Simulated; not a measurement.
# Nb2Rh2F8, a composed functional +U: a self-consistent calculation at fixed positions

Program: an electronic-structure code (development build), plane waves with its own PAW datasets. The cell is a known structure type with other elements put in, at an estimated volume. It was generated, and needn't be a real material.

## Input

Lengths are in Å, energies in eV and positions fractional. Keys for the starting density, mixing and convergence are left out.

```yaml
crystal:
  lattice:
    - [0.0, 5.116967, 0.0]
    - [5.116967, 0.0, 0.0]
    - [2.558483, 2.558483, -4.955621]
  atoms:
    - { symbol: Nb, position: [0.25, 0.25, 0.5] }
    - { symbol: Nb, position: [0.75, 0.75, 0.5] }
    - { symbol: Rh, position: [0.5, 0.0, 0.0] }
    - { symbol: Rh, position: [0.0, 0.5, 0.0] }
    - { symbol: F, position: [0.8101, 0.3101, 0.746] }
    - { symbol: F, position: [0.3101, 0.4439, 0.746] }
    - { symbol: F, position: [0.4439, 0.9439, 0.746] }
    - { symbol: F, position: [0.9439, 0.8101, 0.746] }
    - { symbol: F, position: [0.6899, 0.5561, 0.254] }
    - { symbol: F, position: [0.1899, 0.6899, 0.254] }
    - { symbol: F, position: [0.0561, 0.1899, 0.254] }
    - { symbol: F, position: [0.5561, 0.0561, 0.254] }
kpoints:
  mp_grid: { grid: [4, 4, 4], shift: [0.0, 0.0, 0.0] }
magnetization:
  spin_polarized: false
scf:
  occupations: { method: gaussian, width: 0.0781 }
  lower_state_search: "off"
hamiltonian:
  pseudopotentials: { kind: paw }
  xc: { exchange: rpbe, correlation: lyp }
  hubbard:
    projectors: all-electron-ortho-atomic
    sites: [{ species: Rh, l: d, u: 1.97, j: 0.64 }]
basis:
  ecutwfc: 420
```

## Result

- Free energy: -28408.9022 eV per cell, -2367.4085 eV per atom (its zero depends on the PAW datasets)
- Energy extrapolated to zero smearing: -28408.8687 eV per cell
- Valence electrons: 116
- k-points at the start of the run: 13
- Spin: not polarised

Electrons near each atom are the smooth valence density's integral over a sphere (radii in Å: Nb 1.40, Rh 1.40, F 0.96). The spheres may overlap, only waves up to 11 Å⁻¹ are summed, and the values aren't ionic charges.

| Atom | Electrons |
|---|---|
| Nb 1 | 11.25 |
| Nb 2 | 11.25 |
| Rh 3 | 17.67 |
| Rh 4 | 17.67 |
| F 5 | 6.86 |
| F 6 | 6.86 |
| F 7 | 6.86 |
| F 8 | 6.86 |
| F 9 | 6.86 |
| F 10 | 6.86 |
| F 11 | 6.86 |
| F 12 | 6.86 |

Eigenvalues of the Hubbard occupation matrices (for one spin):

- Rh 3 4d: 0.28 0.79 0.96 0.97 0.98
- Rh 4 4d: 0.28 0.79 0.96 0.97 0.98

Long-wave Fourier components of the smooth valence density, as its integral over the cell times exp(-iG·r), in electrons:

| h k l | d, Å | Re | Im |
|---|---|---|---|
| 0 0 1 | 4.956 | 7.62 | 0.00 |
| 1 1 1 | 3.618 | -16.1 | 0.00 |
| 1 -1 0 | 3.618 | -16.1 | 0.00 |
| 1 1 0 | 2.922 | -34.0 | 0.00 |
| 1 1 2 | 2.922 | -34.0 | 0.00 |
| 1 -1 1 | 2.922 | -34.0 | 0.00 |
| 1 -1 -1 | 2.922 | -34.0 | 0.00 |
| 0 2 1 | 2.558 | 3.65 | 0.00 |
| 2 0 1 | 2.558 | 3.65 | 0.00 |
| 0 0 2 | 2.478 | -9.69 | 0.00 |
| 0 2 0 | 2.273 | 7.26 | 0.00 |
| 2 0 0 | 2.273 | 7.26 | 0.00 |
| 0 2 2 | 2.273 | 7.26 | 0.00 |
| 2 0 2 | 2.273 | 7.26 | 0.00 |

This state isn't known to be the ground state.
